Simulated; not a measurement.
# S2Fe2, r2SCAN +U: a self-consistent calculation at fixed positions

Program: an electronic-structure code (development build), plane waves with its own PAW datasets. The cell is a known structure type with other elements put in, at an estimated volume. It was generated, and needn't be a real material.

## Input

Lengths are in Å, energies in eV and positions fractional. Keys for the starting density, mixing and convergence are left out.

```yaml
crystal:
  lattice:
    - [3.175605, 0.0, 3.033414]
    - [-1.587802, 2.750159, 0.0]
    - [3.175605, 0.0, -3.033414]
  atoms:
    - { symbol: S, position: [0.41665, 0.6667, 0.91665], spin: 0.0 }
    - { symbol: S, position: [0.91665, 0.6667, 0.41665], spin: 0.0 }
    - { symbol: Fe, position: [0.0, 0.0, 0.0], spin: 4.0 }
    - { symbol: Fe, position: [0.5, 0.0, 0.5], spin: -4.0 }
kpoints:
  mp_grid: { grid: [5, 6, 5], shift: [0.0, 0.0, 0.0] }
magnetization:
  spin_polarized: true
scf:
  occupations: { method: gaussian, width: 0.2655 }
hamiltonian:
  pseudopotentials: { kind: paw }
  xc: r2scan
  hubbard:
    projectors: all-electron-ortho-atomic
    sites: [{ species: Fe, l: d, u_eff: 2.5 }]
basis:
  ecutwfc: 500
```

## Result

- Free energy: -10781.5812 eV per cell, -2695.3953 eV per atom (its zero depends on the PAW datasets)
- Energy extrapolated to zero smearing: -10781.5750 eV per cell
- Valence electrons: 44
- k-points at the start of the run: 48
- Spin: collinear
- Total spin moment of the cell: about 0.0 μB

Electrons near each atom are the smooth valence density's integral over a sphere (radii in Å: S 1.32, Fe 1.40). The spheres may overlap, only waves up to 11 Å⁻¹ are summed, and the values aren't ionic charges. The spin moments are the program's own, from other spheres that don't overlap.

| Atom | Electrons | Spin moment, μB |
|---|---|---|
| S 1 | 5.79 | 0.00 |
| S 2 | 5.79 | 0.00 |
| Fe 3 | 15.70 | 3.29 |
| Fe 4 | 15.70 | -3.29 |

Long-wave Fourier components of the smooth valence density, as the integral over the cell of the density times exp(-iG·r), in electrons:

| h k l | d, Å | Re | Im |
|---|---|---|---|
| 1 0 -1 | 3.033 | 17.4 | 0.00 |
| 0 1 0 | 2.750 | 19.2 | 3.98 |
| 1 0 1 | 2.750 | 19.3 | -3.96 |
| 1 -1 1 | 2.750 | 19.3 | 3.94 |
| 1 1 -1 | 2.038 | 18.1 | -1.52 |
| 1 -1 -1 | 2.038 | 18.1 | 1.52 |
| 0 0 2 | 2.038 | 18.1 | 1.56 |
| 2 0 0 | 2.038 | 18.1 | 1.56 |
| 0 1 -2 | 2.038 | 18.1 | 1.58 |
| 2 -1 0 | 2.038 | 18.1 | -1.58 |
| 1 1 1 | 1.588 | 12.8 | -0.02 |
| 1 -2 1 | 1.588 | 13.0 | 0.05 |
| 2 -1 2 | 1.588 | 13.2 | 0.00 |
| 2 0 -2 | 1.517 | 12.3 | 0.00 |

This state isn't known to be the ground state.
